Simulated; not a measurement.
# RbIO3PbSiBe3, a composed functional: a self-consistent calculation at fixed positions

Program: an electronic-structure code (development build), plane waves with its own PAW datasets. The cell is a stack of two films. It was generated, and needn't be a real material.

## Input

Lengths are in Å, energies in eV and positions fractional. Keys for the starting density, mixing and convergence are left out.

```yaml
crystal:
  lattice:
    - [4.373191, -0.003442, 0.033327]
    - [-0.003442, 4.381357, 0.007238]
    - [0.072946, 0.015842, 9.595106]
  atoms:
    - { symbol: Rb, position: [0.329718, 0.082762, 0.13636] }
    - { symbol: I, position: [0.849822, 0.570436, 0.382126] }
    - { symbol: O, position: [0.2903, 0.571467, 0.389869] }
    - { symbol: O, position: [0.881243, 0.075652, 0.394881] }
    - { symbol: O, position: [0.860146, 0.570022, 0.126187] }
    - { symbol: Pb, position: [0.568573, 0.567082, 0.880581] }
    - { symbol: Si, position: [0.140241, 0.109277, 0.658624] }
    - { symbol: Be, position: [0.618898, 0.066678, 0.685498] }
    - { symbol: Be, position: [0.106264, 0.586904, 0.643097] }
    - { symbol: Be, position: [0.080053, 0.049878, 0.892983] }
kpoints:
  mp_grid: { grid: [4, 4, 2], shift: [0.5, 0.0, 0.5] }
magnetization:
  spin_polarized: false
scf:
  occupations: { method: fermi_dirac }
  lower_state_search: "off"
hamiltonian:
  pseudopotentials: { kind: paw }
  xc: { exchange: pbe, correlation: lda }
basis:
  ecutwfc: 420
```

## Result

- Free energy: -25539.3262 eV per cell, -2553.9326 eV per atom (its zero depends on the PAW datasets)
- Energy extrapolated to zero smearing: -25539.2560 eV per cell
- Valence electrons: 68
- k-points at the start of the run: 16
- Spin: not polarised

Electrons near each atom are the smooth valence density's integral over a sphere (radii in Å: Rb 1.40, I 1.40, O 0.95, Pb 1.40, Si 1.40, Be 1.31). The spheres may overlap, only waves up to 11 Å⁻¹ are summed, and the values aren't ionic charges.

| Atom | Electrons |
|---|---|
| Rb 1 | 7.51 |
| I 2 | 15.05 |
| O 3 | 5.65 |
| O 4 | 5.57 |
| O 5 | 5.43 |
| Pb 6 | 11.99 |
| Si 7 | 3.57 |
| Be 8 | 1.69 |
| Be 9 | 1.72 |
| Be 10 | 1.48 |

Long-wave Fourier components of the smooth valence density, as its integral over the cell times exp(-iG·r), in electrons:

| h k l | d, Å | Re | Im |
|---|---|---|---|
| 0 0 1 | 9.594 | -4.25 | -12.6 |
| 0 0 2 | 4.797 | 1.35 | 19.4 |
| 0 1 0 | 4.381 | -17.6 | 7.08 |
| 1 0 0 | 4.373 | 3.79 | 9.61 |
| 1 0 1 | 4.002 | -9.70 | -14.0 |
| 0 1 1 | 3.990 | 3.01 | 2.58 |
| 0 1 -1 | 3.980 | -0.09 | -4.01 |
| 1 0 -1 | 3.956 | -16.6 | 7.90 |
| 1 0 2 | 3.256 | -10.7 | 1.37 |
| 0 1 2 | 3.240 | -10.8 | -15.4 |
| 0 1 -2 | 3.230 | 5.98 | 18.0 |
| 1 0 -2 | 3.207 | 12.2 | 2.03 |
| 0 0 3 | 3.198 | 0.21 | -15.5 |
| 1 -1 0 | 3.098 | 6.08 | -10.2 |

This state isn't known to be the ground state.
